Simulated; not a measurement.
# Er2Si2O7, a composed functional: a self-consistent calculation at fixed positions

Program: an electronic-structure code (development build), plane waves with its own PAW datasets. The cell is a known structure type with other elements put in, at an estimated volume. It was generated, and needn't be a real material.

## Input

Lengths are in Å, energies in eV and positions fractional. Keys for the starting density, mixing and convergence are left out.

```yaml
crystal:
  lattice:
    - [3.38291675, 4.42000395, 0.0]
    - [3.38291675, -4.42000395, 0.0]
    - [0.97928482, 0.0, -4.61113285]
  atoms:
    - { symbol: Er, position: [0.30718, 0.69282, 0.0] }
    - { symbol: Er, position: [0.69282, 0.30718, 0.0] }
    - { symbol: Si, position: [0.2196, 0.2196, 0.5879] }
    - { symbol: Si, position: [0.7804, 0.7804, 0.4121] }
    - { symbol: O, position: [0.0, 0.0, 0.5] }
    - { symbol: O, position: [0.3832, 0.3832, 0.2844] }
    - { symbol: O, position: [0.6168, 0.6168, 0.7156] }
    - { symbol: O, position: [0.3877, 0.0857, 0.78] }
    - { symbol: O, position: [0.9143, 0.6123, 0.22] }
    - { symbol: O, position: [0.6123, 0.9143, 0.22] }
    - { symbol: O, position: [0.0857, 0.3877, 0.78] }
kpoints:
  mp_grid: { grid: [4, 4, 4], shift: [0.0, 0.0, 0.5] }
magnetization:
  spin_polarized: false
scf:
  occupations: { method: fermi_dirac, width: 0.0166 }
  lower_state_search: "off"
hamiltonian:
  pseudopotentials: { kind: paw }
  xc: { exchange: slater, correlation: pbe }
basis:
  ecutwfc: 420
```

## Result

- Free energy: -28601.1727 eV per cell, -2600.1066 eV per atom (its zero depends on the PAW datasets)
- Energy extrapolated to zero smearing: -28601.1287 eV per cell
- Valence electrons: 94
- k-points at the start of the run: 20
- Spin: not polarised

Electrons near each atom are the smooth valence density's integral over a sphere (radii in Å: Er 1.40, Si 1.40, O 0.95). The spheres may overlap, only waves up to 11 Å⁻¹ are summed, and the values aren't ionic charges.

| Atom | Electrons |
|---|---|
| Er 1 | 20.21 |
| Er 2 | 20.21 |
| Si 3 | 7.30 |
| Si 4 | 7.30 |
| O 5 | 5.92 |
| O 6 | 5.81 |
| O 7 | 5.81 |
| O 8 | 5.79 |
| O 9 | 5.79 |
| O 10 | 5.79 |
| O 11 | 5.79 |

Long-wave Fourier components of the smooth valence density, as its integral over the cell times exp(-iG·r), in electrons:

| h k l | d, Å | Re | Im |
|---|---|---|---|
| 0 1 0 | 5.298 | -13.8 | 0.00 |
| 1 0 0 | 5.298 | -13.8 | 0.00 |
| 0 0 1 | 4.611 | 28.5 | 0.00 |
| 1 -1 0 | 4.420 | -13.3 | 0.00 |
| 0 1 1 | 3.806 | -8.80 | 0.00 |
| 1 0 1 | 3.806 | -8.80 | 0.00 |
| 1 1 0 | 3.309 | 15.3 | 0.00 |
| 0 1 -1 | 3.223 | -19.7 | 0.00 |
| 1 0 -1 | 3.223 | -19.7 | 0.00 |
| 1 -1 1 | 3.191 | -32.2 | 0.00 |
| 1 -1 -1 | 3.191 | -32.2 | 0.00 |
| 1 1 1 | 3.000 | 34.4 | 0.00 |
| 1 -2 0 | 2.692 | 20.6 | 0.00 |
| 2 -1 0 | 2.692 | 20.6 | 0.00 |

This state isn't known to be the ground state.
